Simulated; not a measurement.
# Bi2Mg2Pb, r2SCAN: a self-consistent calculation at fixed positions

Program: an electronic-structure code (development build), plane waves with its own PAW datasets. The cell is a known structure type with other elements put in, then strained and with its atoms displaced. It was generated, and needn't be a real material.

## Input

Lengths are in Å, energies in eV and positions fractional. Keys for the starting density, mixing and convergence are left out.

```yaml
crystal:
  lattice:
    - [2.458233, 4.223744, -0.023878]
    - [-2.423122, 4.203473, -0.041132]
    - [0.029183, -0.063482, 8.35202]
  atoms:
    - { symbol: Bi, position: [0.329913, 0.334897, 0.267203] }
    - { symbol: Bi, position: [0.668851, 0.675087, 0.732796] }
    - { symbol: Mg, position: [0.336857, 0.327865, 0.62562] }
    - { symbol: Mg, position: [0.669416, 0.673256, 0.372496] }
    - { symbol: Pb, position: [0.012582, 0.99737, 0.000778] }
kpoints:
  mp_grid: { grid: [4, 4, 2], shift: [0.5, 0.5, 0.5] }
magnetization:
  spin_polarized: false
scf:
  occupations: { method: gaussian, width: 0.0652 }
  lower_state_search: "off"
hamiltonian:
  pseudopotentials: { kind: paw }
  xc: r2scan
basis:
  ecutwfc: 500
```

## Result

- Free energy: -40596.6361 eV per cell, -8119.3272 eV per atom (its zero depends on the PAW datasets)
- Energy extrapolated to zero smearing: -40596.6361 eV per cell
- Valence electrons: 64
- k-points at the start of the run: 16
- Spin: not polarised

Electrons near each atom are the smooth valence density's integral over a sphere (radii in Å: Bi 1.40, Mg 1.40, Pb 1.40). The spheres may overlap, only waves up to 11 Å⁻¹ are summed, and the values aren't ionic charges.

| Atom | Electrons |
|---|---|
| Bi 1 | 12.96 |
| Bi 2 | 12.96 |
| Mg 3 | 8.79 |
| Mg 4 | 8.78 |
| Pb 5 | 11.78 |

Long-wave Fourier components of the smooth valence density, as its integral over the cell times exp(-iG·r), in electrons:

| h k l | d, Å | Re | Im |
|---|---|---|---|
| 0 0 1 | 8.351 | -3.39 | -0.14 |
| 1 0 0 | 4.239 | -8.65 | -0.66 |
| 1 1 0 | 4.213 | -10.1 | -0.10 |
| 0 1 0 | 4.208 | -7.94 | 0.51 |
| 0 0 2 | 4.176 | -11.3 | -0.10 |
| 1 1 -1 | 3.785 | 8.68 | -0.54 |
| 1 0 -1 | 3.782 | 23.1 | -0.49 |
| 0 1 -1 | 3.779 | 22.6 | -0.34 |
| 1 0 1 | 3.778 | 7.87 | -1.03 |
| 1 1 1 | 3.739 | 22.9 | -1.02 |
| 0 1 1 | 3.737 | 7.71 | 0.65 |
| 1 1 -2 | 2.989 | 6.69 | -0.28 |
| 0 1 -2 | 2.985 | 24.3 | -0.13 |
| 1 0 -2 | 2.977 | 24.0 | -0.88 |

This state isn't known to be the ground state.
